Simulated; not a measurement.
# O8S2Li2K2, PBE: a self-consistent calculation at fixed positions

Program: an electronic-structure code (development build), plane waves with its own PAW datasets. The cell is strained, with displaced atoms. It was generated, and needn't be a real material.

## Input

Lengths are in Å, energies in eV and positions fractional. Keys for the starting density, mixing and convergence are left out.

```yaml
crystal:
  lattice:
    - [5.057791, -0.13039, -0.139119]
    - [-2.641816, 4.397996, 0.056118]
    - [-0.233592, -0.02606, 8.425386]
  atoms:
    - { symbol: O, position: [0.601833, 0.949513, 0.952213] }
    - { symbol: O, position: [0.653443, 0.602516, 0.451798] }
    - { symbol: O, position: [0.044971, 0.63985, 0.953944] }
    - { symbol: O, position: [0.41706, 0.062645, 0.450941] }
    - { symbol: O, position: [0.350938, 0.410931, 0.949356] }
    - { symbol: O, position: [0.933747, 0.334632, 0.45215] }
    - { symbol: S, position: [0.321621, 0.665619, 0.89936] }
    - { symbol: S, position: [0.668369, 0.338063, 0.391932] }
    - { symbol: Li, position: [0.320059, 0.656474, 0.513464] }
    - { symbol: Li, position: [0.686658, 0.356352, 0.020012] }
    - { symbol: K, position: [0.98568, 0.982647, 0.197294] }
    - { symbol: K, position: [0.992623, 0.995934, 0.68976] }
    - { symbol: O, position: [0.331498, 0.669392, 0.7313] }
    - { symbol: O, position: [0.66423, 0.331865, 0.230841] }
kpoints:
  mp_grid: { grid: [4, 4, 2], shift: [0.0, 0.5, 0.0] }
magnetization:
  spin_polarized: false
scf:
  occupations: { method: fermi_dirac, width: 0.0131 }
  lower_state_search: "off"
hamiltonian:
  pseudopotentials: { kind: paw }
  xc: pbe
basis:
  ecutwfc: 420
```

## Result

- Free energy: -9833.1158 eV per cell, -702.3654 eV per atom (its zero depends on the PAW datasets)
- Energy extrapolated to zero smearing: -9833.1158 eV per cell
- Valence electrons: 84
- k-points at the start of the run: 16
- Spin: not polarised

Electrons near each atom are the smooth valence density's integral over a sphere (radii in Å: O 0.95, S 1.32, Li 1.40, K 1.40). The spheres may overlap, only waves up to 11 Å⁻¹ are summed, and the values aren't ionic charges.

| Atom | Electrons |
|---|---|
| O 1 | 6.04 |
| O 2 | 5.95 |
| O 3 | 6.05 |
| O 4 | 6.11 |
| O 5 | 6.03 |
| O 6 | 6.09 |
| S 7 | 11.16 |
| S 8 | 11.55 |
| Li 9 | 4.11 |
| Li 10 | 4.48 |
| K 11 | 7.85 |
| K 12 | 7.85 |
| O 13 | 6.09 |
| O 14 | 6.19 |

Long-wave Fourier components of the smooth valence density, as the integral over the cell of the density times exp(-iG·r), in electrons:

| h k l | d, Å | Re | Im |
|---|---|---|---|
| 0 0 1 | 8.416 | -0.23 | -0.42 |
| 1 -1 0 | 4.462 | -3.34 | 0.27 |
| 0 1 0 | 4.328 | -3.33 | 0.52 |
| 1 0 0 | 4.264 | -2.54 | 2.02 |
| 0 0 2 | 4.208 | 12.2 | 13.0 |
| 1 -1 -1 | 4.017 | 14.4 | 5.50 |
| 1 0 -1 | 3.885 | -14.6 | -5.73 |
| 1 -1 1 | 3.871 | -15.0 | 4.98 |
| 0 1 -1 | 3.862 | 12.7 | 6.06 |
| 0 1 1 | 3.836 | -14.9 | 5.67 |
| 1 0 1 | 3.728 | 14.8 | -4.94 |
| 1 -1 -2 | 3.132 | -9.29 | 10.6 |
| 1 0 -2 | 3.075 | -8.92 | 10.4 |
| 0 1 -2 | 3.030 | -10.3 | 9.18 |

This state isn't known to be the ground state.
